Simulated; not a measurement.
# Tl3GaSe4, revPBE: a self-consistent calculation at fixed positions

Program: an electronic-structure code (development build), plane waves with its own PAW datasets. The cell is a crystal's, with a point defect. It was generated, and needn't be a real material.

## Input

Lengths are in Å, energies in eV and positions fractional. Keys for the starting density, mixing and convergence are left out.

```yaml
crystal:
  lattice:
    - [-4.057606, 3.989911, 3.575009]
    - [3.960017, -3.902442, 3.362104]
    - [4.076966, 3.921802, -3.474378]
  atoms:
    - { symbol: Tl, position: [0.307757, 0.300704, 0.001937] }
    - { symbol: Tl, position: [0.71612, 0.684186, 0.988935] }
    - { symbol: Ga, position: [0.833587, 0.277852, 0.49844] }
    - { symbol: Tl, position: [0.236429, 0.725346, 0.468669] }
    - { symbol: Se, position: [0.722007, 0.256119, 0.914328] }
    - { symbol: Se, position: [0.166334, 0.321665, 0.452796] }
    - { symbol: Se, position: [0.295087, 0.79077, 0.122151] }
    - { symbol: Se, position: [0.818433, 0.675179, 0.540092] }
kpoints:
  mp_grid: { grid: [4, 4, 3], shift: [0.5, 0.5, 0.5] }
magnetization:
  spin_polarized: false
scf:
  occupations: { method: methfessel_paxton, width: 0.0436 }
  lower_state_search: "off"
hamiltonian:
  pseudopotentials: { kind: paw }
  xc: revpbe
basis:
  ecutwfc: 420
```

## Result

- Free energy: -60045.1314 eV per cell, -7505.6414 eV per atom (its zero depends on the PAW datasets)
- Energy extrapolated to zero smearing: -60045.1314 eV per cell
- Valence electrons: 116
- k-points at the start of the run: 24
- Spin: not polarised

Electrons near each atom are the smooth valence density's integral over a sphere (radii in Å: Tl 1.40, Ga 1.40, Se 1.40). The spheres may overlap, only waves up to 11 Å⁻¹ are summed, and the values aren't ionic charges.

| Atom | Electrons |
|---|---|
| Tl 1 | 11.22 |
| Tl 2 | 11.26 |
| Ga 3 | 11.86 |
| Tl 4 | 11.37 |
| Se 5 | 14.87 |
| Se 6 | 15.17 |
| Se 7 | 14.89 |
| Se 8 | 14.89 |

Long-wave Fourier components of the smooth valence density, as its integral over the cell times exp(-iG·r), in electrons:

| h k l | d, Å | Re | Im |
|---|---|---|---|
| 0 0 1 | 5.652 | -5.40 | -4.73 |
| 1 -1 0 | 5.622 | -11.6 | 0.02 |
| 1 0 -1 | 5.324 | -3.76 | 1.65 |
| 1 0 0 | 5.281 | 7.08 | 0.97 |
| 0 1 0 | 5.178 | -20.1 | -1.84 |
| 0 1 -1 | 5.149 | -0.67 | 0.90 |
| 1 -1 -1 | 4.017 | -5.94 | -13.3 |
| 1 -1 1 | 3.955 | 8.95 | -4.00 |
| 1 1 -1 | 3.467 | 17.4 | 5.56 |
| 2 -1 -1 | 3.225 | -24.1 | -3.24 |
| 1 0 -2 | 3.205 | 17.8 | 4.83 |
| 2 -1 0 | 3.199 | 19.8 | 4.24 |
| 1 0 1 | 3.178 | -43.9 | 1.07 |
| 0 1 1 | 3.170 | 17.6 | -2.05 |

This state isn't known to be the ground state.
